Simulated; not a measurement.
# Al2Si6CeAs, PBE: a self-consistent calculation at fixed positions

Program: an electronic-structure code (development build), plane waves with its own PAW datasets. The cell is a crystal's, with a point defect. It was generated, and needn't be a real material.

## Input

Lengths are in Å, energies in eV and positions fractional. Keys for the starting density, mixing and convergence are left out.

```yaml
crystal:
  lattice:
    - [0.090271, -0.013159, 3.817156]
    - [3.988493, -4.911757, 2.021672]
    - [4.012611, 5.00197, -1.830769]
  atoms:
    - { symbol: Al, position: [0.180634, 0.846372, 0.151304] }
    - { symbol: Al, position: [0.802928, 0.168857, 0.844916] }
    - { symbol: Si, position: [0.371731, 0.888679, 0.519801] }
    - { symbol: Si, position: [0.674937, 0.127035, 0.449886] }
    - { symbol: Si, position: [0.667231, 0.559145, 0.843151] }
    - { symbol: Si, position: [0.320319, 0.445061, 0.083506] }
    - { symbol: Si, position: [0.517895, 0.853043, 0.893204] }
    - { symbol: Si, position: [0.50193, 0.121372, 0.109889] }
    - { symbol: Ce, position: [0.037761, 0.493959, 0.486485] }
    - { symbol: As, position: [0.733598, 0.815061, 0.177576] }
kpoints:
  mp_grid: { grid: [5, 3, 3], shift: [0.5, 0.5, 0.0] }
magnetization:
  spin_polarized: false
scf:
  occupations: { method: fermi_dirac }
  lower_state_search: "off"
hamiltonian:
  pseudopotentials: { kind: paw }
  xc: pbe
basis:
  ecutwfc: 420
```

## Result

- Free energy: -16303.4434 eV per cell, -1630.3443 eV per atom (its zero depends on the PAW datasets)
- Energy extrapolated to zero smearing: -16303.3150 eV per cell
- Valence electrons: 57
- k-points at the start of the run: 23
- Spin: not polarised

Electrons near each atom are the smooth valence density's integral over a sphere (radii in Å: Al 1.40, Si 1.40, Ce 1.40, As 1.40). The spheres may overlap, only waves up to 11 Å⁻¹ are summed, and the values aren't ionic charges.

| Atom | Electrons |
|---|---|
| Al 1 | 4.18 |
| Al 2 | 2.25 |
| Si 3 | 3.56 |
| Si 4 | 3.87 |
| Si 5 | 4.19 |
| Si 6 | 3.72 |
| Si 7 | 5.41 |
| Si 8 | 4.93 |
| Ce 9 | 9.44 |
| As 10 | 15.98 |

Long-wave Fourier components of the smooth valence density, as its integral over the cell times exp(-iG·r), in electrons:

| h k l | d, Å | Re | Im |
|---|---|---|---|
| 0 0 1 | 6.290 | 2.10 | -12.5 |
| 0 1 0 | 6.150 | 0.97 | 12.1 |
| 0 1 -1 | 4.949 | -1.34 | 10.9 |
| 0 1 1 | 3.996 | 14.1 | 0.37 |
| 1 1 -1 | 3.568 | -7.20 | -9.08 |
| 1 0 0 | 3.550 | -1.64 | 10.1 |
| 1 1 0 | 3.508 | -16.0 | 4.35 |
| 1 0 -1 | 3.380 | -14.1 | 5.28 |
| 0 0 2 | 3.145 | 0.91 | -6.88 |
| 0 1 -2 | 3.075 | -12.1 | -2.18 |
| 0 2 0 | 3.075 | -1.25 | 7.81 |
| 0 2 -1 | 3.025 | -13.8 | -2.70 |
| 1 0 1 | 2.866 | 1.61 | 5.37 |
| 1 2 -1 | 2.858 | -1.59 | -7.87 |

This state isn't known to be the ground state.
